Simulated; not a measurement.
# Cd2Rh4O8, r2SCAN: a self-consistent calculation at fixed positions

Program: an electronic-structure code (development build), plane waves with its own PAW datasets. The cell is a slab in vacuum. It was generated, and needn't be a real material.

## Input

Lengths are in Å, energies in eV and positions fractional. Keys for the starting density, mixing and convergence are left out.

```yaml
crystal:
  lattice:
    - [6.451209, 0.0, 0.0]
    - [-3.208321, 5.294771, 0.0]
    - [0.0, 0.0, 15.059579]
  atoms:
    - { symbol: Cd, position: [0.211866, 0.74845, 0.23052] }
    - { symbol: Cd, position: [0.570444, 0.41523, 0.31254] }
    - { symbol: Rh, position: [0.745259, 0.789042, 0.107794] }
    - { symbol: Rh, position: [0.735868, 0.263209, 0.105201] }
    - { symbol: Rh, position: [0.213815, 0.27089, 0.105947] }
    - { symbol: Rh, position: [0.85685, 0.063083, 0.26611] }
    - { symbol: O, position: [0.431379, 0.146435, 0.035335] }
    - { symbol: O, position: [0.032645, 0.967642, 0.180605] }
    - { symbol: O, position: [0.85473, 0.592609, 0.018974] }
    - { symbol: O, position: [0.896876, 0.090168, 0.035647] }
    - { symbol: O, position: [0.417437, 0.604773, 0.026] }
    - { symbol: O, position: [0.042259, 0.383623, 0.17978] }
    - { symbol: O, position: [0.563605, 0.426045, 0.165781] }
    - { symbol: O, position: [0.572271, 0.928105, 0.188157] }
kpoints:
  mp_grid: { grid: [3, 4, 1], shift: [0.5, 0.0, 0.0] }
magnetization:
  spin_polarized: false
scf:
  occupations: { method: fermi_dirac }
  lower_state_search: "off"
hamiltonian:
  pseudopotentials: { kind: paw }
  xc: r2scan
basis:
  ecutwfc: 500
```

## Result

- Free energy: -46726.1933 eV per cell, -3337.5852 eV per atom (its zero depends on the PAW datasets)
- Energy extrapolated to zero smearing: -46725.9625 eV per cell
- Valence electrons: 156
- k-points at the start of the run: 7
- Spin: not polarised

Electrons near each atom are the smooth valence density's integral over a sphere (radii in Å: Cd 1.40, Rh 1.40, O 0.95). The spheres may overlap, only waves up to 11 Å⁻¹ are summed, and the values aren't ionic charges.

| Atom | Electrons |
|---|---|
| Cd 1 | 18.70 |
| Cd 2 | 18.58 |
| Rh 3 | 16.56 |
| Rh 4 | 16.32 |
| Rh 5 | 16.49 |
| Rh 6 | 16.25 |
| O 7 | 5.41 |
| O 8 | 5.75 |
| O 9 | 5.35 |
| O 10 | 5.61 |
| O 11 | 5.37 |
| O 12 | 5.74 |
| O 13 | 5.65 |
| O 14 | 5.69 |

Long-wave Fourier components of the smooth valence density, as its integral over the cell times exp(-iG·r), in electrons:

| h k l | d, Å | Re | Im |
|---|---|---|---|
| 0 0 1 | 15.060 | 66.2 | -110 |
| 0 0 2 | 7.530 | -28.1 | -59.4 |
| 1 0 0 | 5.517 | -2.54 | 21.4 |
| 1 -1 0 | 5.501 | 14.6 | 4.00 |
| 0 1 0 | 5.295 | -1.11 | -15.1 |
| 1 0 1 | 5.181 | 17.4 | 9.09 |
| 1 0 -1 | 5.181 | -7.74 | 8.32 |
| 1 -1 1 | 5.167 | 10.9 | 1.83 |
| 1 -1 -1 | 5.167 | 4.23 | 15.1 |
| 0 0 3 | 5.020 | -6.36 | -8.49 |
| 0 1 1 | 4.995 | -4.70 | -9.03 |
| 0 1 -1 | 4.995 | 11.5 | -6.07 |
| 1 0 2 | 4.450 | 0.67 | -6.15 |
| 1 0 -2 | 4.450 | -8.06 | 14.8 |

This state isn't known to be the ground state.
